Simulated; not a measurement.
# Ca4Al8Ge8, PBE: a self-consistent calculation at fixed positions

Program: an electronic-structure code (development build), plane waves with its own PAW datasets. The cell is a crystal's, with a point defect. It was generated, and needn't be a real material.

## Input

Lengths are in Å, energies in eV and positions fractional. Keys for the starting density, mixing and convergence are left out.

```yaml
crystal:
  lattice:
    - [6.304047, 3.652764, 0.070411]
    - [-4.17036, 7.249517, 0.133394]
    - [4.197805, 0.148203, 7.25538]
  atoms:
    - { symbol: Ca, position: [0.974224, 0.026628, 0.011181] }
    - { symbol: Ca, position: [0.955949, 0.519075, 0.006939] }
    - { symbol: Ca, position: [0.526865, 0.223988, 0.948566] }
    - { symbol: Ca, position: [0.520226, 0.763025, 0.021023] }
    - { symbol: Al, position: [0.372503, 0.138672, 0.625326] }
    - { symbol: Al, position: [0.35225, 0.647142, 0.605561] }
    - { symbol: Al, position: [0.842088, 0.382489, 0.641852] }
    - { symbol: Ge, position: [0.828095, 0.912221, 0.645049] }
    - { symbol: Al, position: [0.16128, 0.082438, 0.347616] }
    - { symbol: Al, position: [0.115806, 0.596188, 0.429743] }
    - { symbol: Al, position: [0.671821, 0.34496, 0.32274] }
    - { symbol: Al, position: [0.619989, 0.860376, 0.377714] }
    - { symbol: Ge, position: [0.06129, 0.31855, 0.272034] }
    - { symbol: Al, position: [0.060267, 0.795234, 0.263675] }
    - { symbol: Ge, position: [0.536898, 0.097651, 0.252733] }
    - { symbol: Ge, position: [0.545056, 0.544672, 0.277984] }
    - { symbol: Ge, position: [0.505272, 0.471291, 0.741999] }
    - { symbol: Ge, position: [0.456065, 0.925308, 0.740092] }
    - { symbol: Ge, position: [0.927597, 0.188569, 0.750798] }
    - { symbol: Ge, position: [0.947893, 0.686874, 0.754563] }
kpoints:
  mp_grid: { grid: [3, 3, 3], shift: [0.0, 0.0, 0.5] }
magnetization:
  spin_polarized: false
scf:
  occupations: { method: gaussian, width: 0.2436 }
  lower_state_search: "off"
hamiltonian:
  pseudopotentials: { kind: paw }
  xc: pbe
basis:
  ecutwfc: 420
```

## Result

- Free energy: -45928.5192 eV per cell, -2296.4260 eV per atom (its zero depends on the PAW datasets)
- Energy extrapolated to zero smearing: -45928.4352 eV per cell
- Valence electrons: 176
- k-points at the start of the run: 14
- Spin: not polarised

Electrons near each atom are the smooth valence density's integral over a sphere (radii in Å: Ca 1.40, Al 1.40, Ge 1.40). The spheres may overlap, only waves up to 11 Å⁻¹ are summed, and the values aren't ionic charges.

| Atom | Electrons |
|---|---|
| Ca 1 | 8.47 |
| Ca 2 | 8.45 |
| Ca 3 | 8.58 |
| Ca 4 | 8.49 |
| Al 5 | 1.95 |
| Al 6 | 2.19 |
| Al 7 | 2.38 |
| Ge 8 | 12.99 |
| Al 9 | 2.11 |
| Al 10 | 2.21 |
| Al 11 | 2.41 |
| Al 12 | 2.01 |
| Ge 13 | 13.08 |
| Al 14 | 2.11 |
| Ge 15 | 13.20 |
| Ge 16 | 13.34 |
| Ge 17 | 13.05 |
| Ge 18 | 13.19 |
| Ge 19 | 13.24 |
| Ge 20 | 13.22 |

Long-wave Fourier components of the smooth valence density, as its integral over the cell times exp(-iG·r), in electrons:

| h k l | d, Å | Re | Im |
|---|---|---|---|
| 0 1 0 | 8.102 | 3.81 | -5.01 |
| 0 0 1 | 7.250 | 10.2 | 20.1 |
| 1 0 1 | 6.560 | -13.8 | 12.3 |
| 1 0 0 | 6.460 | -8.00 | 23.6 |
| 0 1 -1 | 6.226 | 16.5 | -15.2 |
| 1 -1 1 | 5.383 | -3.42 | -1.28 |
| 1 1 0 | 5.369 | -3.61 | -0.84 |
| 1 1 1 | 4.854 | -12.7 | 3.56 |
| 0 1 1 | 4.838 | -18.5 | 8.59 |
| 1 -1 0 | 4.784 | 4.17 | 10.5 |
| 1 0 2 | 4.064 | 19.5 | -11.7 |
| 0 2 0 | 4.051 | 11.0 | -6.29 |
| 1 0 -1 | 3.992 | 11.4 | -10.3 |
| 0 2 -1 | 3.983 | 5.91 | -8.69 |

This state isn't known to be the ground state.
